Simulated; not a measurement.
# PSnOCH5, BLYP: a self-consistent calculation at fixed positions

Program: an electronic-structure code (development build), plane waves with its own PAW datasets. The system is an isolated atom, molecule or cluster in a periodic box.

## Input

Lengths are in Å, energies in eV and positions fractional. Keys for the starting density, mixing and convergence are left out.

```yaml
crystal:
  lattice:
    - [11.480966, 0.0, 0.0]
    - [0.0, 11.742792, 0.0]
    - [0.0, 0.0, 14.312174]
  atoms:
    - { symbol: P, position: [0.386654614, 0.44054656, 0.485579366] }
    - { symbol: Sn, position: [0.468896985, 0.553941418, 0.394163942] }
    - { symbol: O, position: [0.464060553, 0.378033457, 0.576293232] }
    - { symbol: C, position: [0.500977085, 0.450935395, 0.64747337] }
    - { symbol: H, position: [0.395624534, 0.621966543, 0.310167304] }
    - { symbol: H, position: [0.613345386, 0.558757566, 0.394801734] }
    - { symbol: H, position: [0.547915733, 0.411690076, 0.689832696] }
    - { symbol: H, position: [0.411385167, 0.487586428, 0.671695931] }
    - { symbol: H, position: [0.553381475, 0.513706123, 0.620398623] }
kpoints:
  mp_grid: { grid: [1, 1, 1], shift: [0.0, 0.0, 0.0] }
magnetization:
  spin_polarized: false
scf:
  occupations: { method: gaussian, width: 0.1203 }
  lower_state_search: "off"
hamiltonian:
  pseudopotentials: { kind: paw }
  xc: blyp
basis:
  ecutwfc: 420
```

## Result

- Free energy: -7696.5270 eV per cell, -855.1697 eV per atom (its zero depends on the PAW datasets)
- Energy extrapolated to zero smearing: -7696.5270 eV per cell
- Valence electrons: 34
- k-points at the start of the run: 1
- Spin: not polarised

Electrons near each atom are the smooth valence density's integral over a sphere (radii in Å: P 1.39, Sn 1.40, O 0.95, C 1.06, H 0.66). The spheres may overlap, only waves up to 11 Å⁻¹ are summed, and the values aren't ionic charges.

| Atom | Electrons |
|---|---|
| P 1 | 5.16 |
| Sn 2 | 12.79 |
| O 3 | 5.88 |
| C 4 | 4.98 |
| H 5 | 0.66 |
| H 6 | 0.68 |
| H 7 | 1.11 |
| H 8 | 0.80 |
| H 9 | 0.98 |

Long-wave Fourier components of the smooth valence density, as its integral over the cell times exp(-iG·r), in electrons:

| h k l | d, Å | Re | Im |
|---|---|---|---|
| 0 0 1 | 14.312 | -25.8 | -1.99 |
| 0 1 0 | 11.743 | -29.2 | -2.13 |
| 1 0 0 | 11.481 | -30.3 | -6.88 |
| 0 1 1 | 9.078 | 28.6 | 4.35 |
| 0 1 -1 | 9.078 | 15.5 | 0.17 |
| 1 0 1 | 8.956 | 21.5 | 7.19 |
| 1 0 -1 | 8.956 | 24.2 | 4.23 |
| 1 1 0 | 8.209 | 25.1 | 7.57 |
| 1 -1 0 | 8.209 | 26.9 | 3.90 |
| 0 0 2 | 7.156 | 7.90 | 3.87 |
| 1 1 1 | 7.121 | -23.2 | -9.27 |
| 1 1 -1 | 7.121 | -13.4 | -4.04 |
| 1 -1 1 | 7.121 | -13.4 | -3.65 |
| 1 -1 -1 | 7.121 | -28.0 | -2.18 |

This state isn't known to be the ground state.
